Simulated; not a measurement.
# V3N3, PBE: a self-consistent calculation at fixed positions

Program: an electronic-structure code (development build), plane waves with its own PAW datasets. The cell is a slab in vacuum. It was generated, and needn't be a real material.

## Input

Lengths are in Å, energies in eV and positions fractional. Keys for the starting density, mixing and convergence are left out.

```yaml
crystal:
  lattice:
    - [5.208099, 0.0, 0.0]
    - [-2.567324, -4.221469, 0.0]
    - [0.0, 0.0, 14.331278]
  atoms:
    - { symbol: V, position: [0.020393, 0.01155, 0.142675] }
    - { symbol: V, position: [0.654808, 0.334593, 0.046938] }
    - { symbol: V, position: [0.346753, 0.688964, 0.053125] }
    - { symbol: "N", position: [0.011739, 0.500383, 0.145075] }
    - { symbol: "N", position: [0.511843, 0.519465, 0.145933] }
    - { symbol: "N", position: [0.485081, 0.99964, 0.147801] }
kpoints:
  mp_grid: { grid: [4, 4, 1], shift: [0.5, 0.0, 0.0] }
magnetization:
  spin_polarized: false
scf:
  occupations: { method: fermi_dirac }
  lower_state_search: "off"
hamiltonian:
  pseudopotentials: { kind: paw }
  xc: pbe
basis:
  ecutwfc: 420
```

## Result

- Free energy: -9881.8747 eV per cell, -1646.9791 eV per atom (its zero depends on the PAW datasets)
- Energy extrapolated to zero smearing: -9881.6417 eV per cell
- Valence electrons: 54
- k-points at the start of the run: 8
- Spin: not polarised

Electrons near each atom are the smooth valence density's integral over a sphere (radii in Å: V 1.40, N 1.02). The spheres may overlap, only waves up to 11 Å⁻¹ are summed, and the values aren't ionic charges.

| Atom | Electrons |
|---|---|
| V 1 | 11.53 |
| V 2 | 12.27 |
| V 3 | 12.63 |
| N 4 | 4.59 |
| N 5 | 4.62 |
| N 6 | 4.65 |

Long-wave Fourier components of the smooth valence density, as its integral over the cell times exp(-iG·r), in electrons:

| h k l | d, Å | Re | Im |
|---|---|---|---|
| 0 0 1 | 14.331 | 40.9 | -29.6 |
| 0 0 2 | 7.166 | 12.7 | -39.0 |
| 0 0 3 | 4.777 | -9.03 | -26.7 |
| 1 0 0 | 4.450 | -5.77 | -1.67 |
| 1 -1 0 | 4.415 | -4.00 | -1.16 |
| 1 0 1 | 4.250 | -8.60 | -1.62 |
| 1 0 -1 | 4.250 | -5.43 | -0.20 |
| 0 1 0 | 4.221 | -2.92 | 0.45 |
| 1 -1 1 | 4.220 | -5.68 | -2.30 |
| 1 -1 -1 | 4.220 | -5.15 | 0.23 |
| 0 1 1 | 4.049 | -4.08 | -1.24 |
| 0 1 -1 | 4.049 | -4.81 | 1.97 |
| 1 0 2 | 3.780 | -11.4 | 1.77 |
| 1 0 -2 | 3.780 | -7.43 | -0.29 |

This state isn't known to be the ground state.
